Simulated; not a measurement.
# GeBaP2O8, a composed functional: a self-consistent calculation at fixed positions

Program: an electronic-structure code (development build), plane waves with its own PAW datasets. The cell is a slab in vacuum. It was generated, and needn't be a real material.

## Input

Lengths are in Å, energies in eV and positions fractional. Keys for the starting density, mixing and convergence are left out.

```yaml
crystal:
  lattice:
    - [7.872094, 0.0, 0.0]
    - [-3.339746, -8.142384, 0.0]
    - [0.0, 0.0, 19.07446934]
  atoms:
    - { symbol: Ge, position: [0.257492, 0.955299, 0.51157385] }
    - { symbol: Ba, position: [0.035048, 0.495074, 0.44562183] }
    - { symbol: P, position: [0.532878, 0.768132, 0.4839562] }
    - { symbol: P, position: [0.973876, 0.122697, 0.5318898] }
    - { symbol: O, position: [0.466762, 0.906259, 0.49589897] }
    - { symbol: O, position: [0.044217, 0.987494, 0.51146222] }
    - { symbol: O, position: [0.398349, 0.605733, 0.46258348] }
    - { symbol: O, position: [0.122758, 0.299952, 0.55437817] }
    - { symbol: O, position: [0.128367, 0.738529, 0.54594181] }
    - { symbol: O, position: [0.88162, 0.150997, 0.47069416] }
    - { symbol: O, position: [0.377024, 0.154658, 0.47112288] }
    - { symbol: O, position: [0.640791, 0.730661, 0.54463726] }
kpoints:
  mp_grid: { grid: [3, 3, 1], shift: [0.0, 0.0, 0.0] }
magnetization:
  spin_polarized: false
scf:
  occupations: { method: fermi_dirac, width: 0.0154 }
  lower_state_search: "off"
hamiltonian:
  pseudopotentials: { kind: paw }
  xc: { exchange: r2scan, correlation: pbe }
efield:
  axis: 3
  dipole_correction: true
basis:
  ecutwfc: 500
```

## Result

- Free energy: -16327.8351 eV per cell, -1360.6529 eV per atom (its zero depends on the PAW datasets)
- Energy extrapolated to zero smearing: -16327.8351 eV per cell
- Valence electrons: 82
- k-points at the start of the run: 5
- Spin: not polarised

Electrons near each atom are the smooth valence density's integral over a sphere (radii in Å: Ge 1.40, Ba 1.40, P 1.39, O 0.95). The spheres may overlap, only waves up to 11 Å⁻¹ are summed, and the values aren't ionic charges.

| Atom | Electrons |
|---|---|
| Ge 1 | 13.93 |
| Ba 2 | 7.27 |
| P 3 | 8.60 |
| P 4 | 8.29 |
| O 5 | 5.96 |
| O 6 | 5.95 |
| O 7 | 5.91 |
| O 8 | 5.69 |
| O 9 | 5.53 |
| O 10 | 5.96 |
| O 11 | 5.52 |
| O 12 | 5.75 |

Long-wave Fourier components of the smooth valence density, as its integral over the cell times exp(-iG·r), in electrons:

| h k l | d, Å | Re | Im |
|---|---|---|---|
| 0 0 1 | 19.075 | -79.0 | 0.62 |
| 0 0 2 | 9.537 | 70.7 | -1.29 |
| 0 1 0 | 8.142 | 17.5 | 8.26 |
| 0 1 1 | 7.489 | -19.8 | -5.18 |
| 0 1 -1 | 7.489 | -16.1 | -11.1 |
| 1 0 0 | 7.283 | 6.58 | -23.2 |
| 1 -1 0 | 6.878 | -3.68 | 7.16 |
| 1 0 1 | 6.804 | -4.95 | 24.5 |
| 1 0 -1 | 6.804 | -6.70 | 20.7 |
| 1 -1 1 | 6.471 | 4.66 | -2.95 |
| 1 -1 -1 | 6.471 | 2.22 | -9.85 |
| 0 0 3 | 6.358 | -58.7 | 1.98 |
| 0 1 2 | 6.192 | 22.6 | 2.40 |
| 0 1 -2 | 6.192 | 15.3 | 13.0 |

This state isn't known to be the ground state.
